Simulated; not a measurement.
# Si2ErPt2GdAu2, r2SCAN +U: a self-consistent calculation at fixed positions

Program: an electronic-structure code (development build), plane waves with its own PAW datasets. The cell is a stack of two films. It was generated, and needn't be a real material.

## Input

Lengths are in Å, energies in eV and positions fractional. Keys for the starting density, mixing and convergence are left out.

```yaml
crystal:
  lattice:
    - [3.905222, -0.010891, -0.075986]
    - [1.937534, 5.248872, 0.016478]
    - [-0.163245, 0.08453, 8.13678]
  atoms:
    - { symbol: Si, position: [0.110466, 0.781202, 0.347151] }
    - { symbol: Si, position: [0.308787, 0.38976, 0.47206] }
    - { symbol: Er, position: [0.792389, 0.456163, 0.159267] }
    - { symbol: Pt, position: [0.049946, 0.932424, 0.019702] }
    - { symbol: Pt, position: [0.490366, 0.019945, 0.28431] }
    - { symbol: Gd, position: [0.422886, 0.163775, 0.871894] }
    - { symbol: Au, position: [0.823619, 0.348223, 0.629849] }
    - { symbol: Au, position: [0.12365, 0.75671, 0.758324] }
kpoints:
  mp_grid: { grid: [5, 4, 3], shift: [0.5, 0.0, 0.5] }
magnetization:
  spin_polarized: false
scf:
  occupations: { method: gaussian, width: 0.0133 }
hamiltonian:
  pseudopotentials: { kind: paw }
  xc: r2scan
  hubbard:
    projectors: all-electron-ortho-atomic
    sites:
      - { species: Er, l: f, u_eff: 2.01 }
      - { species: Gd, l: f, u_eff: 4.99 }
basis:
  ecutwfc: 500
```

## Result

- Free energy: -74114.7579 eV per cell, -9264.3447 eV per atom (its zero depends on the PAW datasets)
- Energy extrapolated to zero smearing: -74114.7573 eV per cell
- Valence electrons: 122
- k-points at the start of the run: 31
- Spin: not polarised

Electrons near each atom are the smooth valence density's integral over a sphere (radii in Å: Si 1.40, Er 1.40, Pt 1.40, Gd 1.40, Au 1.40). The spheres may overlap, only waves up to 11 Å⁻¹ are summed, and the values aren't ionic charges.

| Atom | Electrons |
|---|---|
| Si 1 | 3.63 |
| Si 2 | 3.78 |
| Er 3 | 20.01 |
| Pt 4 | 17.36 |
| Pt 5 | 17.19 |
| Gd 6 | 16.23 |
| Au 7 | 18.09 |
| Au 8 | 18.01 |

Eigenvalues of the Hubbard occupation matrices (for one spin):

- Er 3 4f: 0.01 0.95 0.96 0.97 0.99 1.00 1.00
- Gd 6 4f: 0.00 0.00 0.01 0.95 0.97 0.98 0.99

Long-wave Fourier components of the smooth valence density, as its integral over the cell times exp(-iG·r), in electrons:

| h k l | d, Å | Re | Im |
|---|---|---|---|
| 0 0 1 | 8.131 | 19.0 | 3.43 |
| 0 1 0 | 5.253 | 8.42 | -9.41 |
| 0 1 1 | 4.455 | 11.9 | 3.14 |
| 0 1 -1 | 4.372 | 14.2 | 6.41 |
| 0 0 2 | 4.065 | -20.9 | -10.4 |
| 1 0 0 | 3.665 | 9.26 | 5.32 |
| 1 1 0 | 3.653 | 6.66 | -7.77 |
| 1 0 -1 | 3.398 | -9.60 | -17.8 |
| 1 1 -1 | 3.369 | 19.9 | -12.7 |
| 1 1 1 | 3.295 | -12.2 | 19.1 |
| 1 0 1 | 3.287 | 20.2 | 6.10 |
| 0 1 2 | 3.248 | 0.02 | 23.7 |
| 0 1 -2 | 3.184 | 9.50 | -33.0 |
| 1 0 -2 | 2.784 | -19.0 | 20.9 |

This state isn't known to be the ground state.
